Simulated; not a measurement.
# K4Ge2As4, PBE: a self-consistent calculation at fixed positions

Program: an electronic-structure code (development build), plane waves with its own PAW datasets. The cell is strained, with displaced atoms. It was generated, and needn't be a real material.

## Input

Lengths are in Å, energies in eV and positions fractional. Keys for the starting density, mixing and convergence are left out.

```yaml
crystal:
  lattice:
    - [-0.035482, 0.027007, 6.485495]
    - [6.633867, -3.437936, 3.192241]
    - [6.673887, 3.446518, -3.264267]
  atoms:
    - { symbol: K, position: [0.343222, 0.071968, 0.666006] }
    - { symbol: K, position: [0.667537, 0.986749, 0.331807] }
    - { symbol: K, position: [0.187694, 0.662128, 0.04335] }
    - { symbol: K, position: [0.805954, 0.300172, 0.966024] }
    - { symbol: Ge, position: [0.335626, 0.465554, 0.54923] }
    - { symbol: Ge, position: [0.76466, 0.468302, 0.526121] }
    - { symbol: As, position: [0.332269, 0.79493, 0.41821] }
    - { symbol: As, position: [0.663153, 0.231205, 0.581803] }
    - { symbol: As, position: [0.097242, 0.496222, 0.737152] }
    - { symbol: As, position: [0.78904, 0.625095, 0.156982] }
kpoints:
  mp_grid: { grid: [4, 3, 3], shift: [0.0, 0.5, 0.0] }
magnetization:
  spin_polarized: false
scf:
  occupations: { method: fermi_dirac }
  lower_state_search: "off"
hamiltonian:
  pseudopotentials: { kind: paw }
  xc: pbe
basis:
  ecutwfc: 420
```

## Result

- Free energy: -34166.2331 eV per cell, -3416.6233 eV per atom (its zero depends on the PAW datasets)
- Energy extrapolated to zero smearing: -34166.2147 eV per cell
- Valence electrons: 124
- k-points at the start of the run: 19
- Spin: not polarised

Electrons near each atom are the smooth valence density's integral over a sphere (radii in Å: K 1.40, Ge 1.40, As 1.40). The spheres may overlap, only waves up to 11 Å⁻¹ are summed, and the values aren't ionic charges.

| Atom | Electrons |
|---|---|
| K 1 | 7.89 |
| K 2 | 7.85 |
| K 3 | 7.85 |
| K 4 | 7.88 |
| Ge 5 | 13.29 |
| Ge 6 | 13.19 |
| As 7 | 14.05 |
| As 8 | 14.61 |
| As 9 | 14.11 |
| As 10 | 13.82 |

Long-wave Fourier components of the smooth valence density, as its integral over the cell times exp(-iG·r), in electrons:

| h k l | d, Å | Re | Im |
|---|---|---|---|
| 0 1 1 | 6.654 | 31.4 | -1.17 |
| 0 0 1 | 6.137 | -34.3 | 7.47 |
| 0 1 0 | 6.130 | -34.4 | 0.41 |
| 1 0 -1 | 5.855 | 10.7 | 0.43 |
| 1 1 0 | 5.805 | 1.94 | 2.30 |
| 1 0 0 | 4.749 | -6.52 | 6.78 |
| 1 1 -1 | 4.710 | -0.41 | -0.85 |
| 1 -1 -1 | 3.878 | 11.1 | 10.3 |
| 1 0 -2 | 3.860 | -23.5 | 5.79 |
| 1 1 1 | 3.853 | -23.1 | -2.86 |
| 1 2 0 | 3.828 | 14.2 | -10.9 |
| 0 1 2 | 3.735 | -23.0 | 14.8 |
| 0 2 1 | 3.731 | -18.7 | -4.57 |
| 1 -1 -2 | 3.680 | 12.3 | 2.40 |

This state isn't known to be the ground state.
